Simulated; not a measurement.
# BiTlCs2Br6, PBE: a self-consistent calculation at fixed positions

Program: an electronic-structure code (development build), plane waves with its own PAW datasets. The cell is a known structure type with other elements put in, then strained and with its atoms displaced. It was generated, and needn't be a real material.

## Input

Lengths are in Å, energies in eV and positions fractional. Keys for the starting density, mixing and convergence are left out.

```yaml
crystal:
  lattice:
    - [-0.128572, 5.657141, 5.613639]
    - [5.554469, -0.009162, 5.494229]
    - [5.628644, 5.611905, -0.083337]
  atoms:
    - { symbol: Bi, position: [0.989404, 0.005712, 0.998985] }
    - { symbol: Tl, position: [0.507861, 0.50666, 0.501116] }
    - { symbol: Cs, position: [0.738017, 0.756956, 0.764999] }
    - { symbol: Cs, position: [0.264047, 0.236228, 0.270481] }
    - { symbol: Br, position: [0.73814, 0.776198, 0.249258] }
    - { symbol: Br, position: [0.256898, 0.235323, 0.738131] }
    - { symbol: Br, position: [0.239756, 0.761339, 0.750136] }
    - { symbol: Br, position: [0.739299, 0.287573, 0.225615] }
    - { symbol: Br, position: [0.752541, 0.246876, 0.752083] }
    - { symbol: Br, position: [0.271479, 0.744016, 0.233251] }
kpoints:
  mp_grid: { grid: [3, 3, 3], shift: [0.0, 0.0, 0.5] }
magnetization:
  spin_polarized: false
scf:
  occupations: { method: fermi_dirac }
  lower_state_search: "off"
hamiltonian:
  pseudopotentials: { kind: paw }
  xc: pbe
total_charge: 2
basis:
  ecutwfc: 420
```

## Result

- Free energy: -51900.9095 eV per cell, -5190.0909 eV per atom (its zero depends on the PAW datasets)
- Energy extrapolated to zero smearing: -51900.8783 eV per cell
- Valence electrons: 86
- k-points at the start of the run: 14
- Spin: not polarised

Electrons near each atom are the smooth valence density's integral over a sphere (radii in Å: Bi 1.40, Tl 1.40, Cs 1.40, Br 1.40). The spheres may overlap, only waves up to 11 Å⁻¹ are summed, and the values aren't ionic charges.

| Atom | Electrons |
|---|---|
| Bi 1 | 12.56 |
| Tl 2 | 11.05 |
| Cs 3 | 6.65 |
| Cs 4 | 6.65 |
| Br 5 | 6.03 |
| Br 6 | 5.99 |
| Br 7 | 5.99 |
| Br 8 | 5.99 |
| Br 9 | 6.02 |
| Br 10 | 5.97 |

Long-wave Fourier components of the smooth valence density, as its integral over the cell times exp(-iG·r), in electrons:

| h k l | d, Å | Re | Im |
|---|---|---|---|
| 1 0 0 | 6.614 | -0.94 | 1.37 |
| 0 0 1 | 6.543 | 2.54 | 0.25 |
| 0 1 0 | 6.429 | 2.90 | 0.11 |
| 1 1 1 | 6.415 | 3.35 | 1.44 |
| 0 1 1 | 5.653 | 20.3 | 1.99 |
| 1 0 1 | 5.639 | 20.4 | 4.24 |
| 1 1 0 | 5.593 | 20.3 | -2.01 |
| 1 0 -1 | 4.049 | 19.3 | 0.48 |
| 1 -1 0 | 4.011 | 19.3 | 0.15 |
| 2 1 1 | 3.983 | 19.0 | -0.39 |
| 1 1 2 | 3.974 | 18.9 | -2.82 |
| 0 1 -1 | 3.959 | 18.8 | -0.60 |
| 1 2 1 | 3.906 | 19.3 | -0.13 |
| 1 -1 -1 | 3.450 | -0.38 | 1.07 |

This state isn't known to be the ground state.
